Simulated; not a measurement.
# NbRe, PBE: a self-consistent calculation at fixed positions

Program: an electronic-structure code (development build), plane waves with its own PAW datasets. The system is an isolated atom, molecule or cluster in a periodic box.

## Input

Lengths are in Å, energies in eV and positions fractional. Keys for the starting density, mixing and convergence are left out.

```yaml
crystal:
  lattice:
    - [9.773421, 0.0, 0.0]
    - [0.0, 9.572391, 0.0]
    - [0.0, 0.0, 13.547981]
  atoms:
    - { symbol: Nb, position: [0.555739149, 0.570635802, 0.330094735], spin: 5.0 }
    - { symbol: Re, position: [0.444260851, 0.429364198, 0.669905265], spin: 5.0 }
kpoints:
  mp_grid: { grid: [1, 1, 1], shift: [0.0, 0.0, 0.0] }
magnetization:
  spin_polarized: true
scf:
  occupations: { method: cold, width: 0.0117 }
hamiltonian:
  pseudopotentials: { kind: paw }
  xc: pbe
basis:
  ecutwfc: 420
```

## Result

- Free energy: -15405.6284 eV per cell, -7702.8142 eV per atom (its zero depends on the PAW datasets)
- Energy extrapolated to zero smearing: -15405.6284 eV per cell
- Valence electrons: 28
- k-points at the start of the run: 1
- Spin: collinear
- Total spin moment of the cell: about 0.0 μB

Electrons near each atom are the smooth valence density's integral over a sphere (radii in Å: Nb 1.40, Re 1.40). The spheres may overlap, only waves up to 11 Å⁻¹ are summed, and the values aren't ionic charges. The spin moments are the program's own, from other spheres that don't overlap.

| Atom | Electrons | Spin moment, μB |
|---|---|---|
| Nb 1 | 11.07 | -4.45 |
| Re 2 | 12.92 | 4.91 |

Long-wave Fourier components of the smooth valence density, as its integral over the cell times exp(-iG·r), in electrons:

| h k l | d, Å | Re | Im |
|---|---|---|---|
| 0 0 1 | 13.548 | -13.0 | 1.79 |
| 1 0 0 | 9.773 | -24.5 | -0.68 |
| 0 1 0 | 9.572 | -23.4 | -0.86 |
| 1 0 1 | 7.926 | 18.9 | -1.27 |
| 1 0 -1 | 7.926 | 3.84 | 1.95 |
| 0 1 1 | 7.818 | 20.3 | -1.12 |
| 0 1 -1 | 7.818 | 1.51 | 1.97 |
| 1 1 0 | 6.839 | 17.0 | 1.32 |
| 1 -1 0 | 6.839 | 24.1 | -0.18 |
| 0 0 2 | 6.774 | -12.9 | -1.64 |
| 1 1 1 | 6.105 | -22.6 | 0.48 |
| 1 1 -1 | 6.105 | 6.70 | -1.77 |
| 1 -1 1 | 6.105 | -9.33 | 1.75 |
| 1 -1 -1 | 6.105 | -13.2 | -1.57 |

This state isn't known to be the ground state.
